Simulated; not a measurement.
# Ca2Tb2S12, r2SCAN: a self-consistent calculation at fixed positions

Program: an electronic-structure code (development build), plane waves with its own PAW datasets. The cell is a known structure type with other elements put in, at an estimated volume. It was generated, and needn't be a real material.

## Input

Lengths are in Å, energies in eV and positions fractional. Keys for the starting density, mixing and convergence are left out.

```yaml
crystal:
  lattice:
    - [6.000273, 0.0, 0.0]
    - [0.0, 6.000273, 0.0]
    - [0.0, 0.0, 8.779624]
  atoms:
    - { symbol: Ca, position: [0.0, 0.0, 0.5] }
    - { symbol: Ca, position: [0.0, 0.0, 0.0] }
    - { symbol: Tb, position: [0.5, 0.5, 0.75] }
    - { symbol: Tb, position: [0.5, 0.5, 0.25] }
    - { symbol: S, position: [0.2103, 0.255, 0.3184] }
    - { symbol: S, position: [0.745, 0.2103, 0.8184] }
    - { symbol: S, position: [0.7897, 0.745, 0.3184] }
    - { symbol: S, position: [0.255, 0.7897, 0.8184] }
    - { symbol: S, position: [0.7897, 0.745, 0.6816] }
    - { symbol: S, position: [0.255, 0.7897, 0.1816] }
    - { symbol: S, position: [0.2103, 0.255, 0.6816] }
    - { symbol: S, position: [0.745, 0.2103, 0.1816] }
    - { symbol: S, position: [0.344, 0.6769, 0.5] }
    - { symbol: S, position: [0.3231, 0.344, 0.0] }
    - { symbol: S, position: [0.656, 0.3231, 0.5] }
    - { symbol: S, position: [0.6769, 0.656, 0.0] }
kpoints:
  mp_grid: { grid: [3, 3, 2], shift: [0.0, 0.0, 0.0] }
magnetization:
  spin_polarized: false
scf:
  occupations: { method: gaussian, width: 0.2479 }
  lower_state_search: standard
hamiltonian:
  pseudopotentials: { kind: paw }
  xc: r2scan
basis:
  ecutwfc: 500
```

## Result

- Free energy: -34417.5236 eV per cell, -2151.0952 eV per atom (its zero depends on the PAW datasets)
- Energy extrapolated to zero smearing: -34417.2872 eV per cell
- Valence electrons: 130
- k-points at the start of the run: 10 (the crystal's symmetry wasn't imposed)
- Spin: not polarised

Electrons near each atom are the smooth valence density's integral over a sphere (radii in Å: Ca 1.40, Tb 1.40, S 1.32). The spheres may overlap, only waves up to 11 Å⁻¹ are summed, and the values aren't ionic charges.

| Atom | Electrons |
|---|---|
| Ca 1 | 8.74 |
| Ca 2 | 8.74 |
| Tb 3 | 17.65 |
| Tb 4 | 17.65 |
| S 5 | 5.25 |
| S 6 | 5.25 |
| S 7 | 5.25 |
| S 8 | 5.25 |
| S 9 | 5.25 |
| S 10 | 5.25 |
| S 11 | 5.25 |
| S 12 | 5.25 |
| S 13 | 5.20 |
| S 14 | 5.20 |
| S 15 | 5.20 |
| S 16 | 5.20 |

Long-wave Fourier components of the smooth valence density, as its integral over the cell times exp(-iG·r), in electrons:

| h k l | d, Å | Re | Im |
|---|---|---|---|
| 0 1 0 | 6.000 | -21.7 | 0.00 |
| 1 0 0 | 6.000 | -21.7 | 0.00 |
| 0 1 1 | 4.954 | 1.05 | -0.01 |
| 0 1 -1 | 4.954 | 1.05 | 0.01 |
| 1 0 1 | 4.954 | -1.05 | 0.01 |
| 1 0 -1 | 4.954 | -1.05 | -0.01 |
| 0 0 2 | 4.390 | -19.7 | 0.00 |
| 1 1 0 | 4.243 | 46.6 | 0.00 |
| 1 -1 0 | 4.243 | 46.6 | 0.00 |
| 1 1 1 | 3.820 | 1.01 | 0.01 |
| 1 1 -1 | 3.820 | 1.01 | -0.01 |
| 1 -1 1 | 3.820 | -1.01 | -0.01 |
| 1 -1 -1 | 3.820 | -1.01 | 0.01 |
| 0 1 2 | 3.543 | 30.6 | 0.01 |

This state isn't known to be the ground state.
